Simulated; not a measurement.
# Co4Pb2O4, a composed functional +U: a self-consistent calculation at fixed positions

Program: an electronic-structure code (development build), plane waves with its own PAW datasets. The cell is a known structure type with other elements put in, at an estimated volume. It was generated, and needn't be a real material.

## Input

Lengths are in Å, energies in eV and positions fractional. Keys for the starting density, mixing and convergence are left out.

```yaml
crystal:
  lattice:
    - [4.043535, 4.076434, 0.0]
    - [4.043535, -4.076434, 0.0]
    - [4.005817, 0.0, -4.353081]
  atoms:
    - { symbol: Co, position: [0.0, 0.0, 0.0], spin: 3.0 }
    - { symbol: Co, position: [0.0, 0.0, 0.5], spin: -3.0 }
    - { symbol: Pb, position: [0.3725, 0.6275, 0.75] }
    - { symbol: Pb, position: [0.6275, 0.3725, 0.25] }
    - { symbol: O, position: [0.3541, 0.9875, 0.7899] }
    - { symbol: O, position: [0.0125, 0.6459, 0.7101] }
    - { symbol: O, position: [0.6459, 0.0125, 0.2101] }
    - { symbol: O, position: [0.9875, 0.3541, 0.2899] }
    - { symbol: Co, position: [0.5, 0.0, 0.0], spin: -3.0 }
    - { symbol: Co, position: [0.0, 0.5, 0.5], spin: 3.0 }
kpoints:
  mp_grid: { grid: [4, 4, 4], shift: [0.5, 0.5, 0.0] }
magnetization:
  spin_polarized: true
scf:
  occupations: { method: fermi_dirac }
hamiltonian:
  pseudopotentials: { kind: paw }
  xc: { exchange: r2scan, correlation: pbesol }
  hubbard:
    sites: [{ species: Co, l: d, u_eff: 2.45 }]
    projectors: all-electron-ortho-atomic
basis:
  ecutwfc: 500
```

## Result

- Free energy: -46687.1573 eV per cell, -4668.7157 eV per atom (its zero depends on the PAW datasets)
- Energy extrapolated to zero smearing: -46687.1496 eV per cell
- Valence electrons: 120
- k-points at the start of the run: 32
- Spin: collinear
- Total spin moment of the cell: about 0.0 μB

Electrons near each atom are the smooth valence density's integral over a sphere (radii in Å: Co 1.39, Pb 1.40, O 0.95). The spheres may overlap, only waves up to 11 Å⁻¹ are summed, and the values aren't ionic charges. The spin moments are the program's own, from other spheres that don't overlap.

| Atom | Electrons | Spin moment, μB |
|---|---|---|
| Co 1 | 16.91 | 1.79 |
| Co 2 | 16.91 | -1.79 |
| Pb 3 | 11.99 | 0.00 |
| Pb 4 | 11.99 | 0.00 |
| O 5 | 5.84 | 0.00 |
| O 6 | 5.84 | 0.00 |
| O 7 | 5.84 | 0.00 |
| O 8 | 5.84 | 0.00 |
| Co 9 | 16.95 | -1.80 |
| Co 10 | 16.95 | 1.80 |

Long-wave Fourier components of the smooth valence density, as its integral over the cell times exp(-iG·r), in electrons:

| h k l | d, Å | Re | Im |
|---|---|---|---|
| 0 1 0 | 4.807 | 19.2 | 0.00 |
| 1 0 0 | 4.807 | 19.2 | 0.00 |
| 0 1 1 | 4.779 | 9.86 | 0.00 |
| 1 0 1 | 4.779 | -9.86 | 0.00 |
| 1 -1 0 | 4.076 | -14.2 | 0.00 |
| 1 -1 1 | 2.975 | -2.08 | 0.00 |
| 1 -1 -1 | 2.975 | 2.08 | 0.00 |
| 1 1 0 | 2.975 | 5.18 | 0.00 |
| 1 1 2 | 2.950 | 0.64 | 0.00 |
| 0 2 1 | 2.871 | 23.7 | 0.00 |
| 2 0 1 | 2.871 | -23.7 | 0.00 |
| 0 1 -1 | 2.596 | 42.2 | 0.00 |
| 1 0 -1 | 2.596 | -42.2 | 0.00 |
| 0 1 2 | 2.584 | 32.0 | 0.00 |

This state isn't known to be the ground state.
